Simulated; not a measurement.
# F6KAgRb2, PBE with spin-orbit coupling: a self-consistent calculation at fixed positions

Program: an electronic-structure code (development build), plane waves with its own PAW datasets. The cell is a known structure type with other elements put in, then strained and with its atoms displaced. It was generated, and needn't be a real material.

## Input

Lengths are in Å, energies in eV and positions fractional. Keys for the starting density, mixing and convergence are left out.

```yaml
crystal:
  lattice:
    - [0.034569, 4.547675, 4.550009]
    - [4.57037, 0.020379, 4.5642]
    - [4.562885, 4.554382, 0.027863]
  atoms:
    - { symbol: F, position: [0.763598, 0.247263, 0.224548] }
    - { symbol: F, position: [0.233857, 0.746082, 0.277653] }
    - { symbol: F, position: [0.229172, 0.767795, 0.770302] }
    - { symbol: F, position: [0.773849, 0.244223, 0.764987] }
    - { symbol: F, position: [0.254007, 0.224712, 0.775059] }
    - { symbol: F, position: [0.771732, 0.771791, 0.223857] }
    - { symbol: K, position: [0.503575, 0.494233, 0.50946] }
    - { symbol: Ag, position: [0.97663, 0.986137, 0.064085] }
    - { symbol: Rb, position: [0.258408, 0.242406, 0.263932] }
    - { symbol: Rb, position: [0.753772, 0.757081, 0.712666] }
kpoints:
  mp_grid: { grid: [4, 4, 4], shift: [0.5, 0.5, 0.5] }
magnetization:
  noncollinear: true
  spin_orbit: true
scf:
  occupations: { method: fermi_dirac, width: 0.0119 }
hamiltonian:
  pseudopotentials: { kind: paw_fr }
  xc: pbe
basis:
  ecutwfc: 420
```

## Result

- Free energy: -20519.6818 eV per cell, -2051.9682 eV per atom (its zero depends on the PAW datasets)
- Energy extrapolated to zero smearing: -20519.6783 eV per cell
- Valence electrons: 88
- k-points at the start of the run: 32
- Spin: spinor wavefunctions, with every site's spin moment under 0.01 μB

Electrons near each atom are the smooth valence density's integral over a sphere (radii in Å: F 0.96, K 1.40, Ag 1.40, Rb 1.40). The spheres may overlap, only waves up to 11 Å⁻¹ are summed, and the values aren't ionic charges.

| Atom | Electrons |
|---|---|
| F 1 | 6.69 |
| F 2 | 6.66 |
| F 3 | 6.61 |
| F 4 | 6.63 |
| F 5 | 6.62 |
| F 6 | 6.69 |
| K 7 | 8.02 |
| Ag 8 | 18.13 |
| Rb 9 | 7.43 |
| Rb 10 | 7.44 |

Long-wave Fourier components of the smooth valence density, as its integral over the cell times exp(-iG·r), in electrons:

| h k l | d, Å | Re | Im |
|---|---|---|---|
| 1 1 1 | 5.279 | 13.4 | -2.47 |
| 0 1 0 | 5.248 | 12.4 | 1.10 |
| 0 0 1 | 5.236 | 9.03 | -5.76 |
| 1 0 0 | 5.226 | 12.4 | 2.35 |
| 0 1 1 | 4.549 | 22.3 | -6.59 |
| 1 1 0 | 4.543 | 22.5 | 4.74 |
| 1 0 1 | 4.541 | 22.3 | -3.33 |
| 1 2 1 | 3.229 | 16.4 | -0.63 |
| 1 1 2 | 3.223 | 14.2 | -4.49 |
| 2 1 1 | 3.216 | 16.5 | 2.85 |
| 0 1 -1 | 3.207 | 14.8 | 3.31 |
| 1 -1 0 | 3.204 | 16.1 | -1.13 |
| 1 0 -1 | 3.200 | 14.4 | 8.06 |
| 1 2 2 | 2.755 | 1.37 | -5.33 |

A later search on this cell and these settings reached a state 30 meV per atom lower, so the state above isn't the ground state.
